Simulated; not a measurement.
# Nd2Ba2Fe4O10, a composed functional: a self-consistent calculation at fixed positions

Program: an electronic-structure code (development build), plane waves with its own PAW datasets. The cell is strained, with displaced atoms. It was generated, and needn't be a real material.

## Input

Lengths are in Å, energies in eV and positions fractional. Keys for the starting density, mixing and convergence are left out.

```yaml
crystal:
  lattice:
    - [4.112925, 3.947985, 0.039076]
    - [-4.22674, 4.062128, -0.017503]
    - [0.05451, 0.020843, 7.840695]
  atoms:
    - { symbol: Nd, position: [0.993064, 0.999407, 0.499489] }
    - { symbol: Nd, position: [0.509887, 0.496558, 0.504765] }
    - { symbol: Ba, position: [0.000293, 0.003428, 0.992084] }
    - { symbol: Ba, position: [0.497759, 0.491432, 0.99893] }
    - { symbol: Fe, position: [0.507628, 0.997203, 0.26482] }
    - { symbol: Fe, position: [0.004152, 0.497979, 0.255731] }
    - { symbol: Fe, position: [0.500566, 0.99429, 0.747595] }
    - { symbol: Fe, position: [0.997708, 0.497563, 0.740657] }
    - { symbol: O, position: [0.499072, 0.998469, 0.99925] }
    - { symbol: O, position: [0.000841, 0.505612, 0.99873] }
    - { symbol: O, position: [0.75774, 0.257158, 0.306911] }
    - { symbol: O, position: [0.255573, 0.758583, 0.305019] }
    - { symbol: O, position: [0.741607, 0.249971, 0.694886] }
    - { symbol: O, position: [0.257006, 0.755792, 0.701403] }
    - { symbol: O, position: [0.252374, 0.245705, 0.308529] }
    - { symbol: O, position: [0.747133, 0.746888, 0.301726] }
    - { symbol: O, position: [0.245791, 0.247444, 0.691061] }
    - { symbol: O, position: [0.740677, 0.739443, 0.701935] }
kpoints:
  mp_grid: { grid: [3, 3, 3], shift: [0.5, 0.5, 0.0] }
magnetization:
  spin_polarized: false
scf:
  occupations: { method: fermi_dirac }
  lower_state_search: "off"
hamiltonian:
  pseudopotentials: { kind: paw }
  xc: { exchange: rpw86, correlation: lda }
basis:
  ecutwfc: 420
```

## Result

- Free energy: -51013.2059 eV per cell, -2834.0670 eV per atom (its zero depends on the PAW datasets)
- Energy extrapolated to zero smearing: -51012.4617 eV per cell
- Valence electrons: 172
- k-points at the start of the run: 14
- Spin: not polarised

Electrons near each atom are the smooth valence density's integral over a sphere (radii in Å: Nd 1.40, Ba 1.40, Fe 1.40, O 0.95). The spheres may overlap, only waves up to 11 Å⁻¹ are summed, and the values aren't ionic charges.

| Atom | Electrons |
|---|---|
| Nd 1 | 11.39 |
| Nd 2 | 11.40 |
| Ba 3 | 7.34 |
| Ba 4 | 7.34 |
| Fe 5 | 15.68 |
| Fe 6 | 15.67 |
| Fe 7 | 15.81 |
| Fe 8 | 15.65 |
| O 9 | 5.63 |
| O 10 | 5.63 |
| O 11 | 5.66 |
| O 12 | 5.64 |
| O 13 | 5.66 |
| O 14 | 5.65 |
| O 15 | 5.63 |
| O 16 | 5.64 |
| O 17 | 5.64 |
| O 18 | 5.65 |

Long-wave Fourier components of the smooth valence density, as the integral over the cell of the density times exp(-iG·r), in electrons:

| h k l | d, Å | Re | Im |
|---|---|---|---|
| 0 0 1 | 7.840 | -14.7 | 1.04 |
| 0 1 0 | 5.857 | 0.01 | -0.13 |
| 1 0 0 | 5.696 | -0.82 | 1.50 |
| 0 1 -1 | 4.705 | 0.07 | 0.99 |
| 0 1 1 | 4.680 | -0.48 | 0.62 |
| 1 0 1 | 4.638 | 0.45 | -1.62 |
| 1 0 -1 | 4.579 | 0.36 | -0.25 |
| 1 -1 0 | 4.168 | -34.1 | 0.72 |
| 1 1 0 | 4.004 | -34.3 | -2.04 |
| 0 0 2 | 3.920 | -45.5 | 2.26 |
| 1 -1 1 | 3.702 | -13.9 | 0.51 |
| 1 -1 -1 | 3.659 | -15.3 | -0.10 |
| 1 1 1 | 3.574 | -13.1 | 1.42 |
| 1 1 -1 | 3.558 | -15.4 | 0.46 |

This state isn't known to be the ground state. Spin polarisation was switched off, and a magnetic state may lie much lower.
